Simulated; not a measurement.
# La2Si4Al2, PBE: a self-consistent calculation at fixed positions

Program: an electronic-structure code (development build), plane waves with its own PAW datasets. The cell is disordered. It was generated, and needn't be a real material.

## Input

Lengths are in Å, energies in eV and positions fractional. Keys for the starting density, mixing and convergence are left out.

```yaml
crystal:
  lattice:
    - [5.148898, -0.139025, 0.522933]
    - [-0.398138, 5.56626, 0.493845]
    - [-0.005766, 0.159211, 6.897206]
  atoms:
    - { symbol: La, position: [0.795438, 0.447124, 0.050626] }
    - { symbol: La, position: [0.122039, 0.007766, 0.816573] }
    - { symbol: Si, position: [0.42823, 0.914435, 0.440413] }
    - { symbol: Si, position: [0.94474, 0.784988, 0.386084] }
    - { symbol: Si, position: [0.977221, 0.225245, 0.425721] }
    - { symbol: Si, position: [0.401127, 0.475493, 0.40368] }
    - { symbol: Al, position: [0.372929, 0.536785, 0.761359] }
    - { symbol: Al, position: [0.562387, 0.92108, 0.083338] }
kpoints:
  mp_grid: { grid: [4, 3, 3], shift: [0.0, 0.0, 0.5] }
magnetization:
  spin_polarized: false
scf:
  occupations: { method: fermi_dirac }
  lower_state_search: "off"
hamiltonian:
  pseudopotentials: { kind: paw }
  xc: pbe
basis:
  ecutwfc: 420
```

## Result

- Free energy: -16116.5201 eV per cell, -2014.5650 eV per atom (its zero depends on the PAW datasets)
- Energy extrapolated to zero smearing: -16116.4372 eV per cell
- Valence electrons: 44
- k-points at the start of the run: 19
- Spin: not polarised

Electrons near each atom are the smooth valence density's integral over a sphere (radii in Å: La 1.40, Si 1.40, Al 1.40). The spheres may overlap, only waves up to 11 Å⁻¹ are summed, and the values aren't ionic charges.

| Atom | Electrons |
|---|---|
| La 1 | 8.30 |
| La 2 | 8.29 |
| Si 3 | 3.24 |
| Si 4 | 3.02 |
| Si 5 | 3.15 |
| Si 6 | 3.22 |
| Al 7 | 1.99 |
| Al 8 | 2.04 |

Long-wave Fourier components of the smooth valence density, as the integral over the cell of the density times exp(-iG·r), in electrons:

| h k l | d, Å | Re | Im |
|---|---|---|---|
| 0 0 1 | 6.814 | 3.25 | -0.05 |
| 0 1 0 | 5.539 | 0.90 | -0.73 |
| 1 0 0 | 5.125 | 5.12 | 0.01 |
| 0 1 1 | 4.578 | -2.69 | 4.19 |
| 1 0 1 | 4.332 | 9.09 | 8.29 |
| 0 1 -1 | 4.064 | -2.94 | -7.52 |
| 1 -1 0 | 3.966 | 1.74 | -5.40 |
| 1 0 -1 | 3.895 | -4.08 | 2.38 |
| 1 1 0 | 3.586 | 4.21 | -8.74 |
| 1 -1 -1 | 3.430 | -3.48 | -9.65 |
| 1 -1 1 | 3.426 | -0.33 | -1.43 |
| 0 0 2 | 3.407 | 2.77 | 4.87 |
| 1 1 1 | 3.399 | 2.14 | -1.86 |
| 0 1 2 | 3.073 | -5.54 | 3.82 |

This state isn't known to be the ground state.
